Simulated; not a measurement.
# F6Rb2KCr, r2SCAN: a self-consistent calculation at fixed positions

Program: an electronic-structure code (development build), plane waves with its own PAW datasets. The cell is a slab in vacuum. It was generated, and needn't be a real material.

## Input

Lengths are in Å, energies in eV and positions fractional. Keys for the starting density, mixing and convergence are left out.

```yaml
crystal:
  lattice:
    - [6.134626, 0.0, 0.0]
    - [2.969734, 5.263015, 0.0]
    - [0.0, 0.0, 15.749567]
  atoms:
    - { symbol: F, position: [0.492226, 0.061423, 0.262955] }
    - { symbol: F, position: [0.349596, 0.358089, 0.12429] }
    - { symbol: F, position: [0.9133, 0.355534, 0.125952] }
    - { symbol: F, position: [0.055625, 0.064417, 0.261814] }
    - { symbol: F, position: [0.052997, 0.495844, 0.262344] }
    - { symbol: F, position: [0.355178, 0.914615, 0.126268] }
    - { symbol: Rb, position: [0.542103, 0.539876, 0.270537] }
    - { symbol: Rb, position: [0.875728, 0.874823, 0.115909] }
    - { symbol: K, position: [0.544423, 0.5335, 0.037986] }
    - { symbol: Cr, position: [0.202778, 0.206586, 0.195828], spin: -0.78 }
kpoints:
  mp_grid: { grid: [4, 4, 1], shift: [0.5, 0.0, 0.0] }
magnetization:
  spin_polarized: true
scf:
  occupations: { method: gaussian, width: 0.0378 }
  lower_state_search: "off"
hamiltonian:
  pseudopotentials: { kind: paw }
  xc: r2scan
basis:
  ecutwfc: 500
```

## Result

- Free energy: -16351.5056 eV per cell, -1635.1506 eV per atom (its zero depends on the PAW datasets)
- Valence electrons: 83
- Spin: collinear
- Total spin moment of the cell: about -3.0 μB

Electrons near each atom are the smooth valence density's integral over a sphere (radii in Å: F 0.96, Rb 1.40, K 1.40, Cr 1.40). The spheres may overlap, only waves up to 11 Å⁻¹ are summed, and the values aren't ionic charges. The spin moments are the program's own, from other spheres that don't overlap.

| Atom | Electrons | Spin moment, μB |
|---|---|---|
| F 1 | 6.75 | -0.02 |
| F 2 | 6.77 | -0.01 |
| F 3 | 6.77 | -0.01 |
| F 4 | 6.75 | -0.03 |
| F 5 | 6.75 | -0.03 |
| F 6 | 6.77 | -0.02 |
| Rb 7 | 7.45 | 0.00 |
| Rb 8 | 7.44 | 0.00 |
| K 9 | 7.90 | 0.00 |
| Cr 10 | 14.69 | -2.31 |

Long-wave Fourier components of the smooth valence density, as its integral over the cell times exp(-iG·r), in electrons:

| h k l | d, Å | Re | Im |
|---|---|---|---|
| 0 0 1 | 15.750 | 31.3 | -65.4 |
| 0 0 2 | 7.875 | -30.3 | -35.1 |
| 1 0 0 | 5.343 | -1.44 | -14.9 |
| 0 1 0 | 5.263 | -2.38 | -15.8 |
| 1 1 0 | 5.257 | -9.05 | -13.4 |
| 0 0 3 | 5.250 | -15.5 | 7.45 |
| 1 0 1 | 5.060 | -18.2 | -6.10 |
| 1 0 -1 | 5.060 | 11.8 | -0.66 |
| 0 1 1 | 4.992 | -19.3 | -5.64 |
| 0 1 -1 | 4.992 | 12.0 | -1.69 |
| 1 1 1 | 4.987 | -10.3 | 7.41 |
| 1 1 -1 | 4.987 | 10.9 | -16.9 |
| 1 0 2 | 4.421 | -16.0 | 11.5 |
| 1 0 -2 | 4.421 | 0.58 | 15.0 |

This state isn't known to be the ground state.
